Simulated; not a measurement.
# Dy2As4Cu2, PBE: a self-consistent calculation at fixed positions

Program: an electronic-structure code (development build), plane waves with its own PAW datasets. The cell is disordered. It was generated, and needn't be a real material.

## Input

Lengths are in Å, energies in eV and positions fractional. Keys for the starting density, mixing and convergence are left out.

```yaml
crystal:
  lattice:
    - [5.978077, -0.219114, -1.136025]
    - [0.234772, 5.75911, 0.844418]
    - [-0.000254, 1.13767, 4.997168]
  atoms:
    - { symbol: Dy, position: [0.465712, 0.351112, 0.491483] }
    - { symbol: Dy, position: [0.178113, 0.049511, 0.094383] }
    - { symbol: As, position: [0.928855, 0.621664, 0.064428] }
    - { symbol: As, position: [0.519639, 0.601374, 0.920861] }
    - { symbol: As, position: [0.928009, 0.195693, 0.507878] }
    - { symbol: As, position: [0.735194, 0.76207, 0.558867] }
    - { symbol: Cu, position: [0.670928, 0.971822, 0.034449] }
    - { symbol: Cu, position: [0.13323, 0.628459, 0.63109] }
kpoints:
  mp_grid: { grid: [3, 4, 4], shift: [0.5, 0.0, 0.0] }
magnetization:
  spin_polarized: false
scf:
  occupations: { method: fermi_dirac }
  lower_state_search: "off"
hamiltonian:
  pseudopotentials: { kind: paw }
  xc: pbe
basis:
  ecutwfc: 420
```

## Result

- Free energy: -53879.2498 eV per cell, -6734.9062 eV per atom (its zero depends on the PAW datasets)
- Energy extrapolated to zero smearing: -53878.4554 eV per cell
- Valence electrons: 138
- k-points at the start of the run: 26
- Spin: not polarised

Electrons near each atom are the smooth valence density's integral over a sphere (radii in Å: Dy 1.40, As 1.40, Cu 1.40). The spheres may overlap, only waves up to 11 Å⁻¹ are summed, and the values aren't ionic charges.

| Atom | Electrons |
|---|---|
| Dy 1 | 17.93 |
| Dy 2 | 17.89 |
| As 3 | 14.17 |
| As 4 | 14.28 |
| As 5 | 13.99 |
| As 6 | 14.28 |
| Cu 7 | 18.53 |
| Cu 8 | 18.49 |

Long-wave Fourier components of the smooth valence density, as its integral over the cell times exp(-iG·r), in electrons:

| h k l | d, Å | Re | Im |
|---|---|---|---|
| 1 0 0 | 5.971 | 3.60 | 9.65 |
| 0 1 0 | 5.426 | -3.43 | 14.3 |
| 0 0 1 | 4.688 | 0.61 | 5.12 |
| 0 1 1 | 4.432 | 8.40 | -2.81 |
| 1 1 0 | 4.119 | -6.52 | 14.8 |
| 1 0 -1 | 4.095 | -5.94 | 6.89 |
| 1 -1 0 | 3.920 | 16.5 | 3.65 |
| 1 -1 -1 | 3.832 | 10.9 | 3.63 |
| 1 0 1 | 3.381 | -3.71 | 1.91 |
| 1 1 1 | 3.337 | -24.3 | -12.2 |
| 0 1 -1 | 3.043 | 33.9 | 31.7 |
| 2 0 0 | 2.985 | 6.63 | -20.1 |
| 1 1 -1 | 2.898 | -3.80 | -21.5 |
| 0 2 1 | 2.837 | 52.9 | -26.5 |

This state isn't known to be the ground state.
